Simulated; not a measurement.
# PbClLi3, a composed functional: a self-consistent calculation at fixed positions

Program: an electronic-structure code (development build), plane waves with its own PAW datasets. The cell is a known structure type with other elements put in, at an estimated volume. It was generated, and needn't be a real material.

## Input

Lengths are in Å, energies in eV and positions fractional. Keys for the starting density, mixing and convergence are left out.

```yaml
crystal:
  lattice:
    - [4.515501, 0.0, 0.0]
    - [0.0, 4.515501, 0.0]
    - [0.0, 0.0, 4.515501]
  atoms:
    - { symbol: Pb, position: [0.5, 0.5, 0.5] }
    - { symbol: Cl, position: [0.0, 0.0, 0.0] }
    - { symbol: Li, position: [0.0, 0.5, 0.5] }
    - { symbol: Li, position: [0.5, 0.0, 0.5] }
    - { symbol: Li, position: [0.5, 0.5, 0.0] }
kpoints:
  mp_grid: { grid: [4, 4, 4], shift: [0.5, 0.5, 0.5] }
magnetization:
  spin_polarized: false
scf:
  occupations: { method: fermi_dirac }
  lower_state_search: "off"
hamiltonian:
  pseudopotentials: { kind: paw }
  xc: { exchange: { rpw86: 0.85, rpbe: 0.15 }, correlation: pbesol }
basis:
  ecutwfc: 420
```

## Result

- Free energy: -13710.3320 eV per cell, -2742.0664 eV per atom (its zero depends on the PAW datasets)
- Energy extrapolated to zero smearing: -13710.2243 eV per cell
- Valence electrons: 30
- k-points at the start of the run: 4
- Spin: not polarised

Electrons near each atom are the smooth valence density's integral over a sphere (radii in Å: Pb 1.40, Cl 1.28, Li 1.40). The spheres may overlap, only waves up to 11 Å⁻¹ are summed, and the values aren't ionic charges.

| Atom | Electrons |
|---|---|
| Pb 1 | 12.55 |
| Cl 2 | 6.10 |
| Li 3 | 3.23 |
| Li 4 | 3.23 |
| Li 5 | 3.23 |

Long-wave Fourier components of the smooth valence density, as its integral over the cell times exp(-iG·r), in electrons:

| h k l | d, Å | Re | Im |
|---|---|---|---|
| 0 0 1 | 4.516 | -7.47 | 0.00 |
| 0 1 0 | 4.516 | -7.47 | 0.00 |
| 1 0 0 | 4.516 | -7.47 | 0.00 |
| 0 1 1 | 3.193 | 9.98 | 0.00 |
| 0 1 -1 | 3.193 | 9.98 | 0.00 |
| 1 0 1 | 3.193 | 9.98 | 0.00 |
| 1 0 -1 | 3.193 | 9.98 | 0.00 |
| 1 1 0 | 3.193 | 9.98 | 0.00 |
| 1 -1 0 | 3.193 | 9.98 | 0.00 |
| 1 1 1 | 2.607 | 1.57 | 0.00 |
| 1 1 -1 | 2.607 | 1.57 | 0.00 |
| 1 -1 1 | 2.607 | 1.57 | 0.00 |
| 1 -1 -1 | 2.607 | 1.57 | 0.00 |
| 0 0 2 | 2.258 | 11.8 | 0.00 |

This state isn't known to be the ground state.
